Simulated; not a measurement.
# Hg4Na2, PBE: a self-consistent calculation at fixed positions

Program: an electronic-structure code (development build), plane waves with its own PAW datasets. The cell is strained, with displaced atoms. It was generated, and needn't be a real material.

## Input

Lengths are in Å, energies in eV and positions fractional. Keys for the starting density, mixing and convergence are left out.

```yaml
crystal:
  lattice:
    - [2.608515, 4.344018, -0.050988]
    - [-2.414171, 4.193994, 3.146659]
    - [2.416638, -4.271057, 3.252476]
  atoms:
    - { symbol: Hg, position: [0.306954, 0.420813, 0.075527] }
    - { symbol: Hg, position: [0.324175, 0.904903, 0.588274] }
    - { symbol: Hg, position: [0.656029, 0.084303, 0.421963] }
    - { symbol: Hg, position: [0.676801, 0.570426, 0.901767] }
    - { symbol: Na, position: [0.993825, 0.000136, 0.992861] }
    - { symbol: Na, position: [0.984831, 0.488232, 0.482688] }
kpoints:
  mp_grid: { grid: [4, 4, 4], shift: [0.0, 0.5, 0.5] }
magnetization:
  spin_polarized: false
scf:
  occupations: { method: fermi_dirac }
  lower_state_search: "off"
hamiltonian:
  pseudopotentials: { kind: paw }
  xc: pbe
basis:
  ecutwfc: 420
```

## Result

- Free energy: -58227.7943 eV per cell, -9704.6324 eV per atom (its zero depends on the PAW datasets)
- Energy extrapolated to zero smearing: -58227.7502 eV per cell
- Valence electrons: 98
- k-points at the start of the run: 32
- Spin: not polarised

Electrons near each atom are the smooth valence density's integral over a sphere (radii in Å: Hg 1.40, Na 1.40). The spheres may overlap, only waves up to 11 Å⁻¹ are summed, and the values aren't ionic charges.

| Atom | Electrons |
|---|---|
| Hg 1 | 18.62 |
| Hg 2 | 18.62 |
| Hg 3 | 18.60 |
| Hg 4 | 18.64 |
| Na 5 | 8.29 |
| Na 6 | 8.29 |

Long-wave Fourier components of the smooth valence density, as its integral over the cell times exp(-iG·r), in electrons:

| h k l | d, Å | Re | Im |
|---|---|---|---|
| 0 0 1 | 5.144 | -0.42 | 2.48 |
| 0 1 0 | 5.079 | -1.53 | -0.45 |
| 1 0 0 | 4.418 | -13.6 | -0.63 |
| 1 1 -1 | 4.284 | -19.4 | -1.86 |
| 0 1 -1 | 4.249 | -16.0 | -0.85 |
| 1 0 -1 | 4.011 | 4.31 | -0.02 |
| 1 1 0 | 3.931 | -0.67 | -0.99 |
| 0 1 1 | 3.199 | -38.9 | -1.09 |
| 1 -1 0 | 2.946 | -2.90 | -0.06 |
| 1 0 1 | 2.938 | 1.52 | -2.58 |
| 1 1 -2 | 2.889 | -1.00 | 4.80 |
| 1 2 -1 | 2.836 | -0.16 | -3.65 |
| 1 -1 -1 | 2.605 | 31.3 | -0.21 |
| 0 1 -2 | 2.603 | -0.98 | 0.25 |

This state isn't known to be the ground state.
